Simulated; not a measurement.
# Ca4As4Ag4, r2SCAN: a self-consistent calculation at fixed positions

Program: an electronic-structure code (development build), plane waves with its own PAW datasets. The cell is a known structure type with other elements put in, at an estimated volume, with no exact symmetry. It was generated, and needn't be a real material.

## Input

Lengths are in Å, energies in eV and positions fractional. Keys for the starting density, mixing and convergence are left out.

```yaml
crystal:
  lattice:
    - [7.49739144, -0.25514688, 0.02905719]
    - [-0.15193605, 4.44920826, 0.09381566]
    - [0.03163917, 0.17154603, 8.41747819]
  atoms:
    - { symbol: Ca, position: [0.025282, 0.202075, 0.698907] }
    - { symbol: Ca, position: [0.502194, 0.844995, 0.158132] }
    - { symbol: Ca, position: [0.522255, 0.232708, 0.783613] }
    - { symbol: Ca, position: [0.020566, 0.758792, 0.329851] }
    - { symbol: As, position: [0.252973, 0.314557, 0.394806] }
    - { symbol: As, position: [0.265693, 0.770489, 0.901266] }
    - { symbol: As, position: [0.756076, 0.229675, 0.148293] }
    - { symbol: As, position: [0.749768, 0.769211, 0.592067] }
    - { symbol: Ag, position: [0.118217, 0.211416, 0.09681] }
    - { symbol: Ag, position: [0.384562, 0.769433, 0.543392] }
    - { symbol: Ag, position: [0.680052, 0.286142, 0.393304] }
    - { symbol: Ag, position: [0.811792, 0.759809, 0.931942] }
kpoints:
  mp_grid: { grid: [3, 4, 2], shift: [0.0, 0.0, 0.0] }
magnetization:
  spin_polarized: false
scf:
  occupations: { method: fermi_dirac }
  lower_state_search: "off"
hamiltonian:
  pseudopotentials: { kind: paw }
  xc: r2scan
basis:
  ecutwfc: 500
```

## Result

- Free energy: -57167.9721 eV per cell, -4763.9977 eV per atom (its zero depends on the PAW datasets)
- Energy extrapolated to zero smearing: -57167.9614 eV per cell
- Valence electrons: 176
- k-points at the start of the run: 14
- Spin: not polarised

Electrons near each atom are the smooth valence density's integral over a sphere (radii in Å: Ca 1.40, As 1.40, Ag 1.40). The spheres may overlap, only waves up to 11 Å⁻¹ are summed, and the values aren't ionic charges.

| Atom | Electrons |
|---|---|
| Ca 1 | 8.37 |
| Ca 2 | 8.57 |
| Ca 3 | 8.38 |
| Ca 4 | 8.48 |
| As 5 | 14.15 |
| As 6 | 14.04 |
| As 7 | 14.50 |
| As 8 | 14.09 |
| Ag 9 | 18.02 |
| Ag 10 | 18.06 |
| Ag 11 | 18.30 |
| Ag 12 | 17.97 |

Long-wave Fourier components of the smooth valence density, as the integral over the cell of the density times exp(-iG·r), in electrons:

| h k l | d, Å | Re | Im |
|---|---|---|---|
| 0 0 1 | 8.412 | -3.69 | -11.3 |
| 1 0 0 | 7.484 | -2.26 | 7.48 |
| 1 0 1 | 5.619 | 22.2 | -3.57 |
| 1 0 -1 | 5.564 | 18.7 | 6.27 |
| 0 1 0 | 4.439 | 10.4 | 0.87 |
| 0 0 2 | 4.206 | 21.5 | 2.85 |
| 0 1 1 | 3.995 | -22.8 | 3.95 |
| 1 -1 0 | 3.938 | -0.07 | 10.0 |
| 0 1 -1 | 3.860 | 43.7 | -2.73 |
| 2 0 0 | 3.742 | -36.9 | -3.26 |
| 1 1 0 | 3.708 | 1.66 | -9.59 |
| 1 0 2 | 3.682 | 2.46 | -7.56 |
| 1 0 -2 | 3.651 | -10.4 | -1.75 |
| 1 -1 -1 | 3.611 | 2.95 | -10.2 |

This state isn't known to be the ground state.
